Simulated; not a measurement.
# NBiCa3, PBE: a self-consistent calculation at fixed positions

Program: an electronic-structure code (development build), plane waves with its own PAW datasets. The cell is strained, with displaced atoms. It was generated, and needn't be a real material.

## Input

Lengths are in Å, energies in eV and positions fractional. Keys for the starting density, mixing and convergence are left out.

```yaml
crystal:
  lattice:
    - [4.965074, 0.007444, -0.023854]
    - [0.007444, 4.944037, 0.027239]
    - [-0.023854, 0.027239, 4.953263]
  atoms:
    - { symbol: "N", position: [0.482636, 0.497752, 0.513232] }
    - { symbol: Bi, position: [0.014891, 0.069014, 0.047439] }
    - { symbol: Ca, position: [0.004956, 0.505929, 0.513194] }
    - { symbol: Ca, position: [0.489906, 0.96744, 0.492847] }
    - { symbol: Ca, position: [0.485883, 0.470209, 0.000431] }
kpoints:
  mp_grid: { grid: [4, 4, 4], shift: [0.0, 0.0, 0.0] }
magnetization:
  spin_polarized: false
scf:
  occupations: { method: gaussian, width: 0.1555 }
  lower_state_search: "off"
hamiltonian:
  pseudopotentials: { kind: paw }
  xc: pbe
basis:
  ecutwfc: 420
```

## Result

- Free energy: -18235.8028 eV per cell, -3647.1606 eV per atom (its zero depends on the PAW datasets)
- Energy extrapolated to zero smearing: -18235.8028 eV per cell
- Valence electrons: 50
- k-points at the start of the run: 36
- Spin: not polarised

Electrons near each atom are the smooth valence density's integral over a sphere (radii in Å: N 1.02, Bi 1.40, Ca 1.40). The spheres may overlap, only waves up to 11 Å⁻¹ are summed, and the values aren't ionic charges.

| Atom | Electrons |
|---|---|
| N 1 | 4.72 |
| Bi 2 | 13.02 |
| Ca 3 | 8.53 |
| Ca 4 | 8.53 |
| Ca 5 | 8.54 |

Long-wave Fourier components of the smooth valence density, as its integral over the cell times exp(-iG·r), in electrons:

| h k l | d, Å | Re | Im |
|---|---|---|---|
| 1 0 0 | 4.965 | -0.61 | -3.03 |
| 0 0 1 | 4.953 | -1.10 | -2.80 |
| 0 1 0 | 4.944 | -1.74 | -4.60 |
| 1 0 -1 | 3.523 | 6.82 | 1.88 |
| 0 1 1 | 3.518 | 4.89 | -10.0 |
| 1 1 0 | 3.509 | 5.71 | -3.69 |
| 1 -1 0 | 3.498 | 6.47 | 3.71 |
| 1 0 1 | 3.490 | 6.29 | -2.56 |
| 0 1 -1 | 3.480 | 7.03 | -2.75 |
| 1 -1 -1 | 2.877 | 18.8 | 2.81 |
| 1 1 1 | 2.864 | 17.4 | -3.29 |
| 1 1 -1 | 2.862 | 19.8 | 0.38 |
| 1 -1 1 | 2.838 | 20.1 | -1.21 |
| 2 0 0 | 2.482 | 22.9 | 0.65 |

This state isn't known to be the ground state.
